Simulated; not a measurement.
# SnErPd2, PBE: a self-consistent calculation at fixed positions

Program: an electronic-structure code (development build), plane waves with its own PAW datasets. The cell matches entry 1524842 of the Crystallography Open Database, at 1.035 times its volume per atom.

## Input

Lengths are in Å, energies in eV and positions fractional. Keys for the starting density, mixing and convergence are left out.

```yaml
crystal:
  lattice:
    - [0.0, 3.38483782, 3.38483782]
    - [3.38483782, 0.0, 3.38483782]
    - [3.38483782, 3.38483782, 0.0]
  atoms:
    - { symbol: Sn, position: [0.5, 0.5, 0.5] }
    - { symbol: Er, position: [0.0, 0.0, 0.0] }
    - { symbol: Pd, position: [0.25, 0.25, 0.25] }
    - { symbol: Pd, position: [0.75, 0.75, 0.75] }
kpoints:
  mp_grid: { grid: [5, 5, 5], shift: [0.0, 0.0, 0.0] }
magnetization:
  spin_polarized: true
scf:
  occupations: { method: fermi_dirac, width: 0.0345 }
hamiltonian:
  pseudopotentials: { kind: paw }
  xc: pbe
basis:
  ecutwfc: 420
```

## Result

- Free energy: -32060.3304 eV per cell, -8015.0826 eV per atom (its zero depends on the PAW datasets)
- Energy extrapolated to zero smearing: -32060.3137 eV per cell
- Valence electrons: 72
- k-points at the start of the run: 63 (the crystal's symmetry wasn't imposed)
- Spin: collinear
- Total spin moment of the cell: about 2.7 μB

Electrons near each atom are the smooth valence density's integral over a sphere (radii in Å: Sn 1.40, Er 1.40, Pd 1.40). The spheres may overlap, only waves up to 11 Å⁻¹ are summed, and the values aren't ionic charges. The spin moments are the program's own, from other spheres that don't overlap.

| Atom | Electrons | Spin moment, μB |
|---|---|---|
| Sn 1 | 12.29 | 0.01 |
| Er 2 | 20.01 | 2.65 |
| Pd 3 | 17.29 | 0.02 |
| Pd 4 | 17.29 | 0.02 |

Long-wave Fourier components of the smooth valence density, as its integral over the cell times exp(-iG·r), in electrons:

| h k l | d, Å | Re | Im |
|---|---|---|---|
| 1 1 1 | 3.909 | 6.84 | 0.00 |
| 0 0 1 | 3.909 | 6.84 | 0.00 |
| 0 1 0 | 3.909 | 6.84 | 0.00 |
| 1 0 0 | 3.909 | 6.84 | 0.00 |
| 0 1 1 | 3.385 | -0.96 | 0.00 |
| 1 0 1 | 3.385 | -0.96 | 0.00 |
| 1 1 0 | 3.385 | -0.96 | 0.00 |
| 1 1 2 | 2.393 | 37.4 | 0.00 |
| 1 -1 0 | 2.393 | 37.4 | 0.00 |
| 0 1 -1 | 2.393 | 37.4 | 0.00 |
| 1 0 -1 | 2.393 | 37.4 | 0.00 |
| 1 2 1 | 2.393 | 37.4 | 0.00 |
| 2 1 1 | 2.393 | 37.4 | 0.00 |
| 0 1 2 | 2.041 | 5.07 | 0.00 |

This state isn't known to be the ground state. An open f shell has many self-consistent states, and a run often ends in a higher one.
